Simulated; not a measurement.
# RhF6O2Os2LuSi2, PBE: a self-consistent calculation at fixed positions

Program: an electronic-structure code (development build), plane waves with its own PAW datasets. The cell is a stack of two films. It was generated, and needn't be a real material.

## Input

Lengths are in Å, energies in eV and positions fractional. Keys for the starting density, mixing and convergence are left out.

```yaml
crystal:
  lattice:
    - [4.583059, 0.073137, 0.126361]
    - [0.604755, 4.587724, -0.045253]
    - [0.294629, -0.140647, 10.551697]
  atoms:
    - { symbol: Rh, position: [0.721511, 0.121871, 0.209661] }
    - { symbol: F, position: [0.818226, 0.264077, 0.036946] }
    - { symbol: F, position: [0.626624, 0.937489, 0.378472] }
    - { symbol: O, position: [0.233642, 0.811111, 0.510341] }
    - { symbol: O, position: [0.172686, 0.62716, 0.450991] }
    - { symbol: F, position: [0.956369, 0.783229, 0.155843] }
    - { symbol: F, position: [0.488134, 0.451215, 0.260437] }
    - { symbol: F, position: [0.010495, 0.207581, 0.309523] }
    - { symbol: F, position: [0.437752, 0.023362, 0.100813] }
    - { symbol: Os, position: [0.642456, 0.798083, 0.607037] }
    - { symbol: Os, position: [0.146397, 0.295254, 0.61686] }
    - { symbol: Lu, position: [0.134725, 0.793231, 0.804567] }
    - { symbol: Si, position: [0.652377, 0.288447, 0.902382] }
    - { symbol: Si, position: [0.634724, 0.292343, 0.71072] }
kpoints:
  mp_grid: { grid: [4, 4, 2], shift: [0.5, 0.5, 0.5] }
magnetization:
  spin_polarized: false
scf:
  occupations: { method: fermi_dirac }
  lower_state_search: "off"
hamiltonian:
  pseudopotentials: { kind: paw }
  xc: pbe
total_charge: -1
basis:
  ecutwfc: 420
```

## Result

- Free energy: -51135.6351 eV per cell, -3652.5454 eV per atom (its zero depends on the PAW datasets)
- Energy extrapolated to zero smearing: -51135.4272 eV per cell
- Valence electrons: 137
- k-points at the start of the run: 16
- Spin: not polarised

Electrons near each atom are the smooth valence density's integral over a sphere (radii in Å: Rh 1.40, F 0.96, O 0.95, Os 1.40, Lu 1.40, Si 1.40). The spheres may overlap, only waves up to 11 Å⁻¹ are summed, and the values aren't ionic charges.

| Atom | Electrons |
|---|---|
| Rh 1 | 17.52 |
| F 2 | 6.82 |
| F 3 | 6.65 |
| O 4 | 6.36 |
| O 5 | 6.28 |
| F 6 | 6.74 |
| F 7 | 6.75 |
| F 8 | 6.74 |
| F 9 | 6.72 |
| Os 10 | 14.66 |
| Os 11 | 14.69 |
| Lu 12 | 22.80 |
| Si 13 | 4.35 |
| Si 14 | 3.97 |

Long-wave Fourier components of the smooth valence density, as its integral over the cell times exp(-iG·r), in electrons:

| h k l | d, Å | Re | Im |
|---|---|---|---|
| 0 0 1 | 10.537 | -12.3 | 1.22 |
| 0 0 2 | 5.268 | -22.9 | -18.9 |
| 0 1 0 | 4.576 | 21.0 | 7.99 |
| 1 0 0 | 4.528 | 9.50 | 0.02 |
| 1 0 1 | 4.252 | 30.4 | 22.9 |
| 0 1 -1 | 4.241 | 30.9 | -0.10 |
| 0 1 1 | 4.155 | -19.1 | -15.5 |
| 1 0 -1 | 4.074 | -23.3 | -4.08 |
| 1 0 2 | 3.538 | 6.96 | 5.18 |
| 0 0 3 | 3.512 | -12.6 | 7.12 |
| 0 1 -2 | 3.503 | 6.30 | 4.58 |
| 1 1 0 | 3.486 | 12.4 | 14.9 |
| 0 1 2 | 3.408 | -18.0 | -3.49 |
| 1 0 -2 | 3.339 | -18.5 | -9.69 |

This state isn't known to be the ground state.
